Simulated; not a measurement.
# Se4Ti4, r2SCAN: a self-consistent calculation at fixed positions

Program: an electronic-structure code (development build), plane waves with its own PAW datasets. The cell is a known structure type with other elements put in, at an estimated volume. It was generated, and needn't be a real material.

## Input

Lengths are in Å, energies in eV and positions fractional. Keys for the starting density, mixing and convergence are left out.

```yaml
crystal:
  lattice:
    - [10.5705132, 0.0, 0.0]
    - [0.0, 3.89165925, 0.0]
    - [0.0, 0.0, 4.12686958]
  atoms:
    - { symbol: Se, position: [0.8555, 0.25, 0.4828] }
    - { symbol: Se, position: [0.6445, 0.75, 0.9828] }
    - { symbol: Se, position: [0.3555, 0.25, 0.0172] }
    - { symbol: Se, position: [0.1445, 0.75, 0.5172] }
    - { symbol: Ti, position: [0.1187, 0.25, 0.0988] }
    - { symbol: Ti, position: [0.3813, 0.75, 0.5988] }
    - { symbol: Ti, position: [0.6187, 0.25, 0.4012] }
    - { symbol: Ti, position: [0.8813, 0.75, 0.9012] }
kpoints:
  mp_grid: { grid: [2, 5, 4], shift: [0.5, 0.5, 0.0] }
magnetization:
  spin_polarized: false
scf:
  occupations: { method: cold, width: 0.0911 }
  lower_state_search: "off"
hamiltonian:
  pseudopotentials: { kind: paw }
  xc: r2scan
basis:
  ecutwfc: 500
```

## Result

- Free energy: -31935.4349 eV per cell, -3991.9294 eV per atom (its zero depends on the PAW datasets)
- Energy extrapolated to zero smearing: -31935.4351 eV per cell
- Valence electrons: 112
- k-points at the start of the run: 9
- Spin: not polarised

Electrons near each atom are the smooth valence density's integral over a sphere (radii in Å: Se 1.40, Ti 1.40). The spheres may overlap, only waves up to 11 Å⁻¹ are summed, and the values aren't ionic charges.

| Atom | Electrons |
|---|---|
| Se 1 | 15.19 |
| Se 2 | 15.19 |
| Se 3 | 15.19 |
| Se 4 | 15.19 |
| Ti 5 | 10.68 |
| Ti 6 | 10.68 |
| Ti 7 | 10.68 |
| Ti 8 | 10.68 |

Long-wave Fourier components of the smooth valence density, as its integral over the cell times exp(-iG·r), in electrons:

| h k l | d, Å | Re | Im |
|---|---|---|---|
| 2 0 0 | 5.285 | -10.4 | 0.00 |
| 1 0 1 | 3.844 | -10.0 | 0.00 |
| 1 0 -1 | 3.844 | -10.0 | 0.00 |
| 2 0 1 | 3.253 | -13.3 | 0.00 |
| 2 0 -1 | 3.253 | 13.3 | 0.00 |
| 2 1 0 | 3.134 | 13.8 | 0.00 |
| 2 -1 0 | 3.134 | -13.8 | 0.00 |
| 0 1 1 | 2.831 | -20.7 | 0.00 |
| 0 1 -1 | 2.831 | 20.7 | 0.00 |
| 1 1 1 | 2.735 | -47.0 | 0.00 |
| 1 1 -1 | 2.735 | -47.0 | 0.00 |
| 1 -1 1 | 2.735 | 47.0 | 0.00 |
| 1 -1 -1 | 2.735 | 47.0 | 0.00 |
| 3 0 1 | 2.680 | 23.7 | 0.00 |

This state isn't known to be the ground state.
